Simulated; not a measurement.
# Sr2Ti2O6, r2SCAN +U: a self-consistent calculation at fixed positions

Program: an electronic-structure code (development build), plane waves with its own PAW datasets. The cell is a known structure type with other elements put in, at an estimated volume. It was generated, and needn't be a real material.

## Input

Lengths are in Å, energies in eV and positions fractional. Keys for the starting density, mixing and convergence are left out.

```yaml
crystal:
  lattice:
    - [4.034222, 0.0, 0.0]
    - [0.0, 8.068444, 0.0]
    - [0.0, 0.0, 4.034222]
  atoms:
    - { symbol: Sr, position: [0.5, 0.25, 0.5] }
    - { symbol: Sr, position: [0.5, 0.75, 0.5] }
    - { symbol: Ti, position: [0.0, 0.0, 0.0] }
    - { symbol: Ti, position: [0.0, 0.5, 0.0] }
    - { symbol: O, position: [0.5, 0.0, 0.0] }
    - { symbol: O, position: [0.5, 0.5, 0.0] }
    - { symbol: O, position: [0.0, 0.25, 0.0] }
    - { symbol: O, position: [0.0, 0.75, 0.0] }
    - { symbol: O, position: [0.0, 0.0, 0.5] }
    - { symbol: O, position: [0.0, 0.5, 0.5] }
kpoints:
  mp_grid: { grid: [5, 3, 5], shift: [0.5, 0.5, 0.5] }
magnetization:
  spin_polarized: true
  magnetic_field: -375.0
scf:
  occupations: { method: gaussian, width: 0.2176 }
hamiltonian:
  pseudopotentials: { kind: paw }
  xc: r2scan
  hubbard:
    projectors: all-electron-ortho-atomic
    sites: [{ species: Ti, l: d, u: 7.41, j: 0.45 }]
basis:
  ecutwfc: 500
```

## Result

- Free energy: -15537.5702 eV per cell, -1553.7570 eV per atom (its zero depends on the PAW datasets)
- Energy extrapolated to zero smearing: -15537.5702 eV per cell
- Valence electrons: 80
- k-points at the start of the run: 12
- Spin: collinear, with every site's spin moment under 0.01 μB

Electrons near each atom are the smooth valence density's integral over a sphere (radii in Å: Sr 1.40, Ti 1.40, O 0.95). The spheres may overlap, only waves up to 11 Å⁻¹ are summed, and the values aren't ionic charges.

| Atom | Electrons |
|---|---|
| Sr 1 | 7.99 |
| Sr 2 | 7.99 |
| Ti 3 | 11.31 |
| Ti 4 | 11.31 |
| O 5 | 5.75 |
| O 6 | 5.75 |
| O 7 | 5.75 |
| O 8 | 5.75 |
| O 9 | 5.75 |
| O 10 | 5.75 |

Long-wave Fourier components of the smooth valence density, as its integral over the cell times exp(-iG·r), in electrons:

| h k l | d, Å | Re | Im |
|---|---|---|---|
| 0 0 1 | 4.034 | 15.1 | 0.00 |
| 0 2 0 | 4.034 | 15.1 | 0.00 |
| 1 0 0 | 4.034 | 15.1 | 0.00 |
| 0 2 1 | 2.853 | 13.2 | 0.00 |
| 0 2 -1 | 2.853 | 13.2 | 0.00 |
| 1 0 1 | 2.853 | 13.2 | 0.00 |
| 1 0 -1 | 2.853 | 13.2 | 0.00 |
| 1 2 0 | 2.853 | 13.2 | 0.00 |
| 1 -2 0 | 2.853 | 13.2 | 0.00 |
| 1 2 1 | 2.329 | -17.4 | 0.00 |
| 1 2 -1 | 2.329 | -17.4 | 0.00 |
| 1 -2 1 | 2.329 | -17.4 | 0.00 |
| 1 -2 -1 | 2.329 | -17.4 | 0.00 |
| 0 0 2 | 2.017 | 32.8 | 0.00 |

This state isn't known to be the ground state.
